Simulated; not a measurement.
# LaSi, r2SCAN +U: a self-consistent calculation at fixed positions

Program: an electronic-structure code (development build), plane waves with its own PAW datasets. The cell is a known structure type with other elements put in, at an estimated volume. It was generated, and needn't be a real material.

## Input

Lengths are in Å, energies in eV and positions fractional. Keys for the starting density, mixing and convergence are left out.

```yaml
crystal:
  lattice:
    - [0.0, 2.992937, 2.992937]
    - [2.992937, 0.0, 2.992937]
    - [2.992937, 2.992937, 0.0]
  atoms:
    - { symbol: La, position: [0.0, 0.0, 0.0] }
    - { symbol: Si, position: [0.5, 0.5, 0.5] }
kpoints:
  mp_grid: { grid: [5, 5, 5], shift: [0.0, 0.0, 0.0] }
magnetization:
  spin_polarized: false
scf:
  occupations: { method: fermi_dirac }
  lower_state_search: "off"
hamiltonian:
  pseudopotentials: { kind: paw }
  xc: r2scan
  hubbard:
    projectors: all-electron-ortho-atomic
    sites: [{ species: La, l: d, u_eff: 6.04 }]
basis:
  ecutwfc: 500
```

## Result

- Free energy: -6899.8523 eV per cell, -3449.9261 eV per atom (its zero depends on the PAW datasets)
- Energy extrapolated to zero smearing: -6899.8058 eV per cell
- Valence electrons: 15
- k-points at the start of the run: 10
- Spin: not polarised

Electrons near each atom are the smooth valence density's integral over a sphere (radii in Å: La 1.40, Si 1.40). The spheres may overlap, only waves up to 11 Å⁻¹ are summed, and the values aren't ionic charges.

| Atom | Electrons |
|---|---|
| La 1 | 8.19 |
| Si 2 | 3.49 |

Eigenvalues of the Hubbard occupation matrices (for one spin):

- La 1 5d: 0.09 0.09 0.09 0.31 0.31

Long-wave Fourier components of the smooth valence density, as the integral over the cell of the density times exp(-iG·r), in electrons:

| h k l | d, Å | Re | Im |
|---|---|---|---|
| 0 0 1 | 3.456 | 3.25 | 0.00 |
| 0 1 0 | 3.456 | 3.25 | 0.00 |
| 1 0 0 | 3.456 | 3.25 | 0.00 |
| 1 1 1 | 3.456 | 3.25 | 0.00 |
| 0 1 1 | 2.993 | 5.18 | 0.00 |
| 1 0 1 | 2.993 | 5.18 | 0.00 |
| 1 1 0 | 2.993 | 5.18 | 0.00 |
| 0 1 -1 | 2.116 | 1.84 | 0.00 |
| 1 0 -1 | 2.116 | 1.84 | 0.00 |
| 1 1 2 | 2.116 | 1.84 | 0.00 |
| 1 2 1 | 2.116 | 1.84 | 0.00 |
| 1 -1 0 | 2.116 | 1.84 | 0.00 |
| 2 1 1 | 2.116 | 1.84 | 0.00 |
| 0 1 2 | 1.805 | 1.10 | 0.00 |

This state isn't known to be the ground state.
